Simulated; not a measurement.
# F4Cr4O4H4, a composed functional: a self-consistent calculation at fixed positions

Program: an electronic-structure code (development build), plane waves with its own PAW datasets. The cell is a known structure type with other elements put in, at an estimated volume. It was generated, and needn't be a real material.

## Input

Lengths are in Å, energies in eV and positions fractional. Keys for the starting density, mixing and convergence are left out.

```yaml
crystal:
  lattice:
    - [5.20394133, 0.0, 0.0]
    - [0.0, 6.25925809, 0.0]
    - [-1.93825949, 0.0, 4.58850931]
  atoms:
    - { symbol: F, position: [0.3721, 0.38357, 0.7381] }
    - { symbol: F, position: [0.1279, 0.88357, 0.2619] }
    - { symbol: F, position: [0.6279, 0.61643, 0.2619] }
    - { symbol: F, position: [0.8721, 0.11643, 0.7381] }
    - { symbol: Cr, position: [0.25725, 0.1225, 0.99112] }
    - { symbol: Cr, position: [0.24275, 0.6225, 0.00888] }
    - { symbol: Cr, position: [0.74275, 0.8775, 0.00888] }
    - { symbol: Cr, position: [0.75725, 0.3775, 0.99112] }
    - { symbol: O, position: [0.1611, 0.36452, 0.1783] }
    - { symbol: O, position: [0.3389, 0.86452, 0.8217] }
    - { symbol: O, position: [0.8389, 0.63548, 0.8217] }
    - { symbol: O, position: [0.6611, 0.13548, 0.1783] }
    - { symbol: H, position: [0.208722, 0.370302, 0.383113] }
    - { symbol: H, position: [0.291278, 0.870302, 0.616887] }
    - { symbol: H, position: [0.791278, 0.629698, 0.616887] }
    - { symbol: H, position: [0.708722, 0.129698, 0.383113] }
kpoints:
  mp_grid: { grid: [4, 3, 4], shift: [0.0, 0.5, 0.0] }
magnetization:
  spin_polarized: false
scf:
  occupations: { method: fermi_dirac }
  lower_state_search: "off"
hamiltonian:
  pseudopotentials: { kind: paw }
  xc: { exchange: r2scan, correlation: pbe }
basis:
  ecutwfc: 500
```

## Result

- Free energy: -19103.3225 eV per cell, -1193.9577 eV per atom (its zero depends on the PAW datasets)
- Energy extrapolated to zero smearing: -19103.0027 eV per cell
- Valence electrons: 112
- k-points at the start of the run: 20
- Spin: not polarised

Electrons near each atom are the smooth valence density's integral over a sphere (radii in Å: F 0.96, Cr 1.40, O 0.95, H 0.66). The spheres may overlap, only waves up to 11 Å⁻¹ are summed, and the values aren't ionic charges.

| Atom | Electrons |
|---|---|
| F 1 | 6.80 |
| F 2 | 6.80 |
| F 3 | 6.80 |
| F 4 | 6.80 |
| Cr 5 | 14.04 |
| Cr 6 | 14.04 |
| Cr 7 | 14.04 |
| Cr 8 | 14.04 |
| O 9 | 6.06 |
| O 10 | 6.06 |
| O 11 | 6.06 |
| O 12 | 6.06 |
| H 13 | 1.10 |
| H 14 | 1.10 |
| H 15 | 1.10 |
| H 16 | 1.10 |

Long-wave Fourier components of the smooth valence density, as its integral over the cell times exp(-iG·r), in electrons:

| h k l | d, Å | Re | Im |
|---|---|---|---|
| 0 0 1 | 4.588 | 51.2 | 0.00 |
| 1 1 0 | 3.806 | 3.51 | 0.00 |
| 1 -1 0 | 3.806 | 3.51 | 0.00 |
| 0 1 1 | 3.701 | 2.69 | 0.00 |
| 0 1 -1 | 3.701 | -2.69 | 0.00 |
| 1 1 -1 | 3.510 | -5.02 | 0.00 |
| 1 -1 -1 | 3.510 | -5.02 | 0.00 |
| 0 2 0 | 3.130 | 1.09 | 0.00 |
| 1 2 0 | 2.621 | -4.29 | 0.00 |
| 1 -2 0 | 2.621 | 4.29 | 0.00 |
| 0 2 1 | 2.586 | 0.06 | 0.00 |
| 0 2 -1 | 2.586 | 0.06 | 0.00 |
| 2 0 -1 | 2.575 | -1.86 | 0.00 |
| 1 1 1 | 2.566 | -4.57 | 0.00 |

This state isn't known to be the ground state.
